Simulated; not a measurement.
# Tb2O2Br2, HSE06: a self-consistent calculation at fixed positions

Program: an electronic-structure code (development build), plane waves with its own PAW datasets. The cell is a known structure type with other elements put in, at an estimated volume. It was generated, and needn't be a real material.

## Input

Lengths are in Å, energies in eV and positions fractional. Keys for the starting density, mixing and convergence are left out.

```yaml
crystal:
  lattice:
    - [4.120984, 0.0, 0.0]
    - [0.0, 4.120984, 0.0]
    - [0.0, 0.0, 7.757326]
  atoms:
    - { symbol: Tb, position: [0.0, 0.5, 0.16], spin: 6.0 }
    - { symbol: Tb, position: [0.5, 0.0, 0.84], spin: -6.0 }
    - { symbol: O, position: [0.0, 0.0, 0.0], spin: 0.0 }
    - { symbol: O, position: [0.5, 0.5, 0.0], spin: 0.0 }
    - { symbol: Br, position: [0.0, 0.5, 0.64], spin: 0.0 }
    - { symbol: Br, position: [0.5, 0.0, 0.36], spin: 0.0 }
kpoints:
  mp_grid: { grid: [5, 5, 3], shift: [0, 0, 0] }
magnetization:
  spin_polarized: true
scf:
  occupations: { method: fermi_dirac }
hamiltonian:
  pseudopotentials: { kind: paw }
  xc: hse06
basis:
  ecutwfc: 420
```

## Result

- Free energy: -26607.6914 eV per cell, -4434.6152 eV per atom (its zero depends on the PAW datasets)
- Energy extrapolated to zero smearing: -26607.6914 eV per cell
- Valence electrons: 64
- k-points at the start of the run: 12
- Spin: collinear
- Total spin moment of the cell: about 0.0 μB

Electrons near each atom are the smooth valence density's integral over a sphere (radii in Å: Tb 1.40, O 0.95, Br 1.40). The spheres may overlap, only waves up to 11 Å⁻¹ are summed, and the values aren't ionic charges. The spin moments are the program's own, from other spheres that don't overlap.

| Atom | Electrons | Spin moment, μB |
|---|---|---|
| Tb 1 | 16.48 | 5.95 |
| Tb 2 | 16.48 | -5.95 |
| O 3 | 5.68 | 0.00 |
| O 4 | 5.68 | 0.00 |
| Br 5 | 6.11 | 0.01 |
| Br 6 | 6.11 | -0.01 |

Long-wave Fourier components of the smooth valence density, as its integral over the cell times exp(-iG·r), in electrons:

| h k l | d, Å | Re | Im |
|---|---|---|---|
| 0 0 1 | 7.757 | 22.2 | 0.00 |
| 0 0 2 | 3.879 | -2.46 | 0.00 |
| 0 1 1 | 3.639 | 0.00 | 15.9 |
| 0 1 -1 | 3.639 | 0.00 | -15.9 |
| 1 0 1 | 3.639 | 0.00 | -15.9 |
| 1 0 -1 | 3.639 | 0.00 | 15.9 |
| 1 1 0 | 2.914 | -18.8 | 0.00 |
| 1 -1 0 | 2.914 | -18.8 | 0.00 |
| 0 1 2 | 2.824 | 0.00 | 24.8 |
| 0 1 -2 | 2.824 | 0.00 | -24.8 |
| 1 0 2 | 2.824 | 0.00 | -24.8 |
| 1 0 -2 | 2.824 | 0.00 | 24.8 |
| 1 1 1 | 2.728 | 0.18 | 0.00 |
| 1 1 -1 | 2.728 | 0.18 | 0.00 |

This state isn't known to be the ground state. A hybrid can settle in a wrong state on a partly filled d or f shell, so these values are doubtful.
